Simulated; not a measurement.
# F6NaBiCs2, PBE: a self-consistent calculation at fixed positions

Program: an electronic-structure code (development build), plane waves with its own PAW datasets. The cell is strained, with displaced atoms. It was generated, and needn't be a real material.

## Input

Lengths are in Å, energies in eV and positions fractional. Keys for the starting density, mixing and convergence are left out.

```yaml
crystal:
  lattice:
    - [-0.154583, 4.438863, 4.633256]
    - [4.523854, -0.082983, 4.561656]
    - [4.612966, 4.456375, -0.172096]
  atoms:
    - { symbol: F, position: [0.761703, 0.252655, 0.237826] }
    - { symbol: F, position: [0.243627, 0.745508, 0.242546] }
    - { symbol: F, position: [0.2353, 0.810198, 0.761597] }
    - { symbol: F, position: [0.740296, 0.199788, 0.766352] }
    - { symbol: F, position: [0.238963, 0.22319, 0.789879] }
    - { symbol: F, position: [0.780684, 0.711494, 0.272799] }
    - { symbol: Na, position: [0.463415, 0.49487, 0.511787] }
    - { symbol: Bi, position: [0.03901, 0.99995, 0.979964] }
    - { symbol: Cs, position: [0.25719, 0.23213, 0.261063] }
    - { symbol: Cs, position: [0.731647, 0.774479, 0.725297] }
kpoints:
  mp_grid: { grid: [4, 4, 4], shift: [0.0, 0.0, 0.0] }
magnetization:
  spin_polarized: false
scf:
  occupations: { method: fermi_dirac }
  lower_state_search: "off"
hamiltonian:
  pseudopotentials: { kind: paw }
  xc: pbe
basis:
  ecutwfc: 420
```

## Result

- Free energy: -30082.6428 eV per cell, -3008.2643 eV per atom (its zero depends on the PAW datasets)
- Energy extrapolated to zero smearing: -30082.6428 eV per cell
- Valence electrons: 84
- k-points at the start of the run: 36
- Spin: not polarised

Electrons near each atom are the smooth valence density's integral over a sphere (radii in Å: F 0.96, Na 1.40, Bi 1.40, Cs 1.40). The spheres may overlap, only waves up to 11 Å⁻¹ are summed, and the values aren't ionic charges.

| Atom | Electrons |
|---|---|
| F 1 | 6.68 |
| F 2 | 6.73 |
| F 3 | 6.81 |
| F 4 | 6.68 |
| F 5 | 6.77 |
| F 6 | 6.66 |
| Na 7 | 8.31 |
| Bi 8 | 13.14 |
| Cs 9 | 6.70 |
| Cs 10 | 6.70 |

Long-wave Fourier components of the smooth valence density, as its integral over the cell times exp(-iG·r), in electrons:

| h k l | d, Å | Re | Im |
|---|---|---|---|
| 0 0 1 | 5.418 | 5.01 | 1.56 |
| 1 0 0 | 5.391 | 5.34 | -4.32 |
| 0 1 0 | 5.289 | 9.00 | -0.58 |
| 1 1 1 | 5.160 | 6.08 | -3.35 |
| 1 1 0 | 4.678 | 19.4 | -2.22 |
| 0 1 1 | 4.641 | 20.9 | 5.17 |
| 1 0 1 | 4.488 | 20.1 | -4.33 |
| 1 0 -1 | 3.384 | 10.9 | -1.78 |
| 0 1 -1 | 3.276 | 11.7 | -9.84 |
| 1 -1 0 | 3.251 | 10.5 | -4.20 |
| 1 2 1 | 3.211 | 11.0 | 7.06 |
| 2 1 1 | 3.203 | 9.72 | -3.02 |
| 1 1 2 | 3.202 | 10.7 | -1.24 |
| 1 1 -1 | 2.863 | 2.36 | -4.73 |

This state isn't known to be the ground state.
